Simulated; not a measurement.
# TiCs2Cl6, a composed functional: a self-consistent calculation at fixed positions

Program: an electronic-structure code (development build), plane waves with its own PAW datasets. The cell is strained, with displaced atoms. It was generated, and needn't be a real material.

## Input

Lengths are in Å, energies in eV and positions fractional. Keys for the starting density, mixing and convergence are left out.

```yaml
crystal:
  lattice:
    - [0.029441, 5.254454, 5.275451]
    - [5.298691, -0.006884, 5.311776]
    - [5.277311, 5.269399, 0.014496]
  atoms:
    - { symbol: Ti, position: [0.997439, 0.009766, 0.000543] }
    - { symbol: Cs, position: [0.284933, 0.241587, 0.185964] }
    - { symbol: Cs, position: [0.738733, 0.781098, 0.745309] }
    - { symbol: Cl, position: [0.789624, 0.212695, 0.201749] }
    - { symbol: Cl, position: [0.196076, 0.779779, 0.206609] }
    - { symbol: Cl, position: [0.24553, 0.755193, 0.765485] }
    - { symbol: Cl, position: [0.747697, 0.24545, 0.788992] }
    - { symbol: Cl, position: [0.232888, 0.236515, 0.764374] }
    - { symbol: Cl, position: [0.764688, 0.75651, 0.249559] }
kpoints:
  mp_grid: { grid: [3, 3, 3], shift: [0.5, 0.0, 0.5] }
magnetization:
  spin_polarized: false
scf:
  occupations: { method: cold, width: 0.2658 }
  lower_state_search: "off"
hamiltonian:
  pseudopotentials: { kind: paw }
  xc: { exchange: b88, correlation: none }
basis:
  ecutwfc: 420
```

## Result

- Free energy: -20111.8965 eV per cell, -2234.6552 eV per atom (its zero depends on the PAW datasets)
- Energy extrapolated to zero smearing: -20111.8965 eV per cell
- Valence electrons: 72
- k-points at the start of the run: 14
- Spin: not polarised

Electrons near each atom are the smooth valence density's integral over a sphere (radii in Å: Ti 1.40, Cs 1.40, Cl 1.28). The spheres may overlap, only waves up to 11 Å⁻¹ are summed, and the values aren't ionic charges.

| Atom | Electrons |
|---|---|
| Ti 1 | 11.14 |
| Cs 2 | 6.67 |
| Cs 3 | 6.66 |
| Cl 4 | 6.30 |
| Cl 5 | 6.30 |
| Cl 6 | 6.18 |
| Cl 7 | 6.22 |
| Cl 8 | 6.20 |
| Cl 9 | 6.18 |

Long-wave Fourier components of the smooth valence density, as the integral over the cell of the density times exp(-iG·r), in electrons:

| h k l | d, Å | Re | Im |
|---|---|---|---|
| 0 1 0 | 6.116 | 15.4 | -0.58 |
| 1 1 1 | 6.105 | 15.3 | 0.22 |
| 0 0 1 | 6.083 | 18.5 | 0.89 |
| 1 0 0 | 6.060 | 12.9 | 0.45 |
| 1 1 0 | 5.286 | 9.10 | 1.94 |
| 0 1 1 | 5.273 | 10.4 | -5.44 |
| 1 0 1 | 5.265 | 10.4 | -4.02 |
| 1 2 1 | 3.751 | 7.91 | -2.40 |
| 0 1 -1 | 3.738 | 8.04 | -2.71 |
| 1 1 2 | 3.729 | 9.26 | -1.28 |
| 1 -1 0 | 3.723 | 8.52 | 0.12 |
| 2 1 1 | 3.723 | 9.19 | -2.68 |
| 1 0 -1 | 3.715 | 7.51 | 0.67 |
| 1 2 0 | 3.197 | 6.43 | -0.65 |

This state isn't known to be the ground state.
